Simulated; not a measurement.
# Sb2PrNi2, r2SCAN: a self-consistent calculation at fixed positions

Program: an electronic-structure code (development build), plane waves with its own PAW datasets. The cell matches entry 1538982 of the Crystallography Open Database, at 0.985 times its volume per atom.

## Input

Lengths are in Å, energies in eV and positions fractional. Keys for the starting density, mixing and convergence are left out.

```yaml
crystal:
  lattice:
    - [0.0, 4.344785, 0.0]
    - [4.344785, 0.0, 0.0]
    - [2.172393, 2.172393, -4.92681]
  atoms:
    - { symbol: Sb, position: [0.375, 0.375, 0.25] }
    - { symbol: Sb, position: [0.625, 0.625, 0.75] }
    - { symbol: Pr, position: [0.0, 0.0, 0.0] }
    - { symbol: Ni, position: [0.75, 0.25, 0.5] }
    - { symbol: Ni, position: [0.25, 0.75, 0.5] }
kpoints:
  mp_grid: { grid: [5, 5, 4], shift: [0.0, 0.0, 0.0] }
magnetization:
  spin_polarized: false
scf:
  occupations: { method: fermi_dirac }
  lower_state_search: standard
hamiltonian:
  pseudopotentials: { kind: paw }
  xc: r2scan
basis:
  ecutwfc: 500
```

## Result

- Free energy: -31638.6094 eV per cell, -6327.7219 eV per atom (its zero depends on the PAW datasets)
- Energy extrapolated to zero smearing: -31638.4440 eV per cell
- Valence electrons: 79
- k-points at the start of the run: 33
- Spin: not polarised

Electrons near each atom are the smooth valence density's integral over a sphere (radii in Å: Sb 1.40, Pr 1.40, Ni 1.38). The spheres may overlap, only waves up to 11 Å⁻¹ are summed, and the values aren't ionic charges.

| Atom | Electrons |
|---|---|
| Sb 1 | 13.61 |
| Sb 2 | 13.61 |
| Pr 3 | 10.49 |
| Ni 4 | 17.89 |
| Ni 5 | 17.89 |

Long-wave Fourier components of the smooth valence density, as the integral over the cell of the density times exp(-iG·r), in electrons:

| h k l | d, Å | Re | Im |
|---|---|---|---|
| 0 0 1 | 4.927 | -23.1 | 0.00 |
| 0 1 1 | 3.975 | -7.56 | 0.00 |
| 1 0 0 | 3.975 | -7.56 | 0.00 |
| 1 0 1 | 3.975 | -7.56 | 0.00 |
| 0 1 0 | 3.975 | -7.56 | 0.00 |
| 1 1 1 | 3.072 | -3.89 | 0.00 |
| 1 -1 0 | 3.072 | -3.89 | 0.00 |
| 0 1 2 | 2.620 | 15.6 | 0.00 |
| 1 0 2 | 2.620 | 15.6 | 0.00 |
| 0 1 -1 | 2.620 | 15.6 | 0.00 |
| 1 0 -1 | 2.620 | 15.6 | 0.00 |
| 1 1 2 | 2.607 | 29.8 | 0.00 |
| 1 -1 1 | 2.607 | 29.8 | 0.00 |
| 1 -1 -1 | 2.607 | 29.8 | 0.00 |

This state isn't known to be the ground state. Spin polarisation was switched off, and a magnetic state may lie much lower.
